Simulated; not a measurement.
# Nb3Mn3Si3, PBE: a self-consistent calculation at fixed positions

Program: an electronic-structure code (development build), plane waves with its own PAW datasets. The cell is disordered. It was generated, and needn't be a real material.

## Input

Lengths are in Å, energies in eV and positions fractional. Keys for the starting density, mixing and convergence are left out.

```yaml
crystal:
  lattice:
    - [5.108492, -0.65157, -0.166975]
    - [0.939489, 5.275598, -0.321147]
    - [-0.200838, -0.905021, 5.108273]
  atoms:
    - { symbol: Nb, position: [0.998206, 0.728981, 0.305984] }
    - { symbol: Nb, position: [0.453537, 0.520535, 0.522208] }
    - { symbol: Nb, position: [0.46693, 0.986384, 0.385085] }
    - { symbol: Mn, position: [0.634763, 0.255334, 0.066066] }
    - { symbol: Mn, position: [0.025324, 0.256497, 0.373007] }
    - { symbol: Mn, position: [0.197498, 0.339219, 0.862877] }
    - { symbol: Si, position: [0.856763, 0.07036, 0.688045] }
    - { symbol: Si, position: [0.134264, 0.945413, 0.965193] }
    - { symbol: Si, position: [0.618205, 0.666984, 0.986734] }
kpoints:
  mp_grid: { grid: [4, 4, 4], shift: [0.5, 0.0, 0.5] }
magnetization:
  spin_polarized: false
scf:
  occupations: { method: fermi_dirac }
  lower_state_search: "off"
hamiltonian:
  pseudopotentials: { kind: paw }
  xc: pbe
basis:
  ecutwfc: 420
```

## Result

- Free energy: -27256.8031 eV per cell, -3028.5337 eV per atom (its zero depends on the PAW datasets)
- Energy extrapolated to zero smearing: -27256.6167 eV per cell
- Valence electrons: 96
- k-points at the start of the run: 32
- Spin: not polarised

Electrons near each atom are the smooth valence density's integral over a sphere (radii in Å: Nb 1.40, Mn 1.40, Si 1.40). The spheres may overlap, only waves up to 11 Å⁻¹ are summed, and the values aren't ionic charges.

| Atom | Electrons |
|---|---|
| Nb 1 | 11.63 |
| Nb 2 | 11.50 |
| Nb 3 | 11.68 |
| Mn 4 | 14.80 |
| Mn 5 | 14.91 |
| Mn 6 | 14.70 |
| Si 7 | 4.12 |
| Si 8 | 3.77 |
| Si 9 | 3.69 |

Long-wave Fourier components of the smooth valence density, as its integral over the cell times exp(-iG·r), in electrons:

| h k l | d, Å | Re | Im |
|---|---|---|---|
| 0 1 0 | 5.211 | -5.68 | -23.0 |
| 1 0 0 | 5.142 | 0.41 | -7.70 |
| 0 0 1 | 5.040 | -5.73 | -16.3 |
| 0 1 -1 | 4.142 | -5.14 | -2.93 |
| 1 1 0 | 3.737 | -2.90 | 4.08 |
| 1 0 -1 | 3.668 | -10.9 | 9.75 |
| 1 -1 0 | 3.587 | 1.31 | 7.34 |
| 1 0 1 | 3.534 | 6.40 | 0.52 |
| 1 1 -1 | 3.330 | 2.90 | 12.9 |
| 0 1 1 | 3.260 | 0.72 | -18.1 |
| 1 -1 1 | 3.131 | -13.1 | 4.41 |
| 1 1 1 | 2.755 | -0.82 | 8.19 |
| 1 -1 -1 | 2.751 | 5.75 | -21.4 |
| 0 2 0 | 2.606 | -16.8 | 7.27 |

This state isn't known to be the ground state.
